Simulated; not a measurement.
# Rh4Sr2B4, BLYP +U: a self-consistent calculation at fixed positions

Program: an electronic-structure code (development build), plane waves with its own PAW datasets. The cell matches entry 7209441 of the Crystallography Open Database, at 1.026 times its volume per atom.

## Input

Lengths are in Å, energies in eV and positions fractional. Keys for the starting density, mixing and convergence are left out.

```yaml
crystal:
  lattice:
    - [0.0, 4.74065, 3.02072]
    - [0.0, -4.74065, 3.02072]
    - [5.382723, 0.0, -3.02072]
  atoms:
    - { symbol: Rh, position: [0.3699, 0.3699, 0.7398] }
    - { symbol: Rh, position: [0.6301, 0.6301, 0.2602] }
    - { symbol: Rh, position: [0.3801, 0.8801, 0.7602] }
    - { symbol: Rh, position: [0.1199, 0.6199, 0.2398] }
    - { symbol: Sr, position: [0.0, 0.0, 0.0] }
    - { symbol: Sr, position: [0.75, 0.25, 0.5] }
    - { symbol: B, position: [0.328, 0.672, 0.0] }
    - { symbol: B, position: [0.672, 0.328, 0.0] }
    - { symbol: B, position: [0.422, 0.578, 0.5] }
    - { symbol: B, position: [0.078, 0.922, 0.5] }
kpoints:
  mp_grid: { grid: [4, 4, 4], shift: [0.0, 0.0, 0.5] }
magnetization:
  spin_polarized: true
  magnetic_field: 20.97
scf:
  occupations: { method: fermi_dirac }
hamiltonian:
  pseudopotentials: { kind: paw }
  xc: blyp
  hubbard:
    projectors: all-electron-ortho-atomic
    sites: [{ species: Rh, l: d, u_eff: 1.79 }]
basis:
  ecutwfc: 420
```

## Result

- Free energy: -33408.0907 eV per cell, -3340.8091 eV per atom (its zero depends on the PAW datasets)
- Energy extrapolated to zero smearing: -33408.0571 eV per cell
- Valence electrons: 100
- k-points at the start of the run: 15
- Spin: collinear, with every site's spin moment under 0.01 μB

Electrons near each atom are the smooth valence density's integral over a sphere (radii in Å: Rh 1.40, Sr 1.40, B 1.15). The spheres may overlap, only waves up to 11 Å⁻¹ are summed, and the values aren't ionic charges.

| Atom | Electrons |
|---|---|
| Rh 1 | 16.70 |
| Rh 2 | 16.70 |
| Rh 3 | 16.70 |
| Rh 4 | 16.70 |
| Sr 5 | 8.11 |
| Sr 6 | 8.11 |
| B 7 | 2.94 |
| B 8 | 2.94 |
| B 9 | 2.94 |
| B 10 | 2.94 |

Long-wave Fourier components of the smooth valence density, as its integral over the cell times exp(-iG·r), in electrons:

| h k l | d, Å | Re | Im |
|---|---|---|---|
| 0 1 0 | 4.605 | -14.2 | 14.2 |
| 0 1 -1 | 4.605 | -14.2 | -14.2 |
| 1 0 0 | 4.605 | -14.2 | -14.2 |
| 1 0 -1 | 4.605 | -14.2 | 14.2 |
| 1 -1 1 | 3.558 | 4.00 | 0.00 |
| 1 -1 -1 | 3.558 | 4.00 | 0.00 |
| 0 1 1 | 2.934 | 19.6 | 19.6 |
| 0 1 -2 | 2.934 | 19.6 | -19.6 |
| 1 0 1 | 2.934 | 19.6 | -19.6 |
| 1 0 -2 | 2.934 | 19.6 | 19.6 |
| 1 -2 0 | 2.710 | -7.08 | 7.08 |
| 1 -2 1 | 2.710 | -7.08 | -7.08 |
| 2 -1 0 | 2.710 | -7.08 | 7.08 |
| 2 -1 -1 | 2.710 | -7.08 | -7.08 |

This state isn't known to be the ground state.
